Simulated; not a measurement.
# P2Sr3CO7, r2SCAN: a self-consistent calculation at fixed positions

Program: an electronic-structure code (development build), plane waves with its own PAW datasets. The cell is a crystal's, with a point defect. It was generated, and needn't be a real material.

## Input

Lengths are in Å, energies in eV and positions fractional. Keys for the starting density, mixing and convergence are left out.

```yaml
crystal:
  lattice:
    - [2.038211, -4.76218, -0.037132]
    - [2.012391, -2.048909, -4.484617]
    - [7.170378, -0.11938, -0.034734]
  atoms:
    - { symbol: P, position: [0.580607, 0.59124, 0.237895] }
    - { symbol: P, position: [0.41181, 0.408741, 0.763163] }
    - { symbol: Sr, position: [0.00082, 0.995105, 0.999064] }
    - { symbol: C, position: [0.731227, 0.242739, 0.302292] }
    - { symbol: O, position: [0.722743, 0.715601, 0.311143] }
    - { symbol: O, position: [0.253062, 0.717985, 0.309904] }
    - { symbol: O, position: [0.277424, 0.754336, 0.685473] }
    - { symbol: O, position: [0.744289, 0.284444, 0.68287] }
    - { symbol: O, position: [0.27221, 0.278705, 0.688725] }
    - { symbol: O, position: [0.669359, 0.671392, 0.999183] }
    - { symbol: O, position: [0.334061, 0.335833, 0.002189] }
    - { symbol: Sr, position: [0.799189, 0.783355, 0.622401] }
    - { symbol: Sr, position: [0.21147, 0.20453, 0.373614] }
kpoints:
  mp_grid: { grid: [4, 4, 3], shift: [0.5, 0.5, 0.5] }
magnetization:
  spin_polarized: false
scf:
  occupations: { method: fermi_dirac, width: 0.0618 }
  lower_state_search: "off"
hamiltonian:
  pseudopotentials: { kind: paw }
  xc: r2scan
basis:
  ecutwfc: 500
```

## Result

- Free energy: -16426.5051 eV per cell, -1263.5773 eV per atom (its zero depends on the PAW datasets)
- Energy extrapolated to zero smearing: -16426.4689 eV per cell
- Valence electrons: 86
- k-points at the start of the run: 24
- Spin: not polarised

Electrons near each atom are the smooth valence density's integral over a sphere (radii in Å: P 1.39, Sr 1.40, C 1.06, O 0.95). The spheres may overlap, only waves up to 11 Å⁻¹ are summed, and the values aren't ionic charges.

| Atom | Electrons |
|---|---|
| P 1 | 10.44 |
| P 2 | 10.47 |
| Sr 3 | 8.09 |
| C 4 | 4.05 |
| O 5 | 5.98 |
| O 6 | 6.11 |
| O 7 | 5.97 |
| O 8 | 6.09 |
| O 9 | 5.96 |
| O 10 | 5.93 |
| O 11 | 5.95 |
| Sr 12 | 8.16 |
| Sr 13 | 8.20 |

Long-wave Fourier components of the smooth valence density, as its integral over the cell times exp(-iG·r), in electrons:

| h k l | d, Å | Re | Im |
|---|---|---|---|
| 0 0 1 | 6.370 | -3.55 | 1.44 |
| 1 1 1 | 4.472 | -3.68 | 2.38 |
| 0 1 0 | 4.463 | -4.16 | 2.52 |
| 1 0 0 | 4.300 | -3.12 | -2.22 |
| 0 1 1 | 4.128 | 5.28 | -0.89 |
| 1 0 1 | 4.107 | 1.17 | 0.78 |
| 1 1 0 | 4.050 | 1.08 | -0.50 |
| 1 1 2 | 3.365 | -2.10 | -0.97 |
| 0 1 -1 | 3.315 | -5.51 | -0.63 |
| 1 0 -1 | 3.191 | -2.48 | 0.78 |
| 0 0 2 | 3.185 | -7.80 | -1.99 |
| 1 0 2 | 2.965 | 9.11 | 1.82 |
| 0 1 2 | 2.930 | 6.19 | -0.49 |
| 1 1 -1 | 2.872 | 8.35 | -0.93 |

This state isn't known to be the ground state.
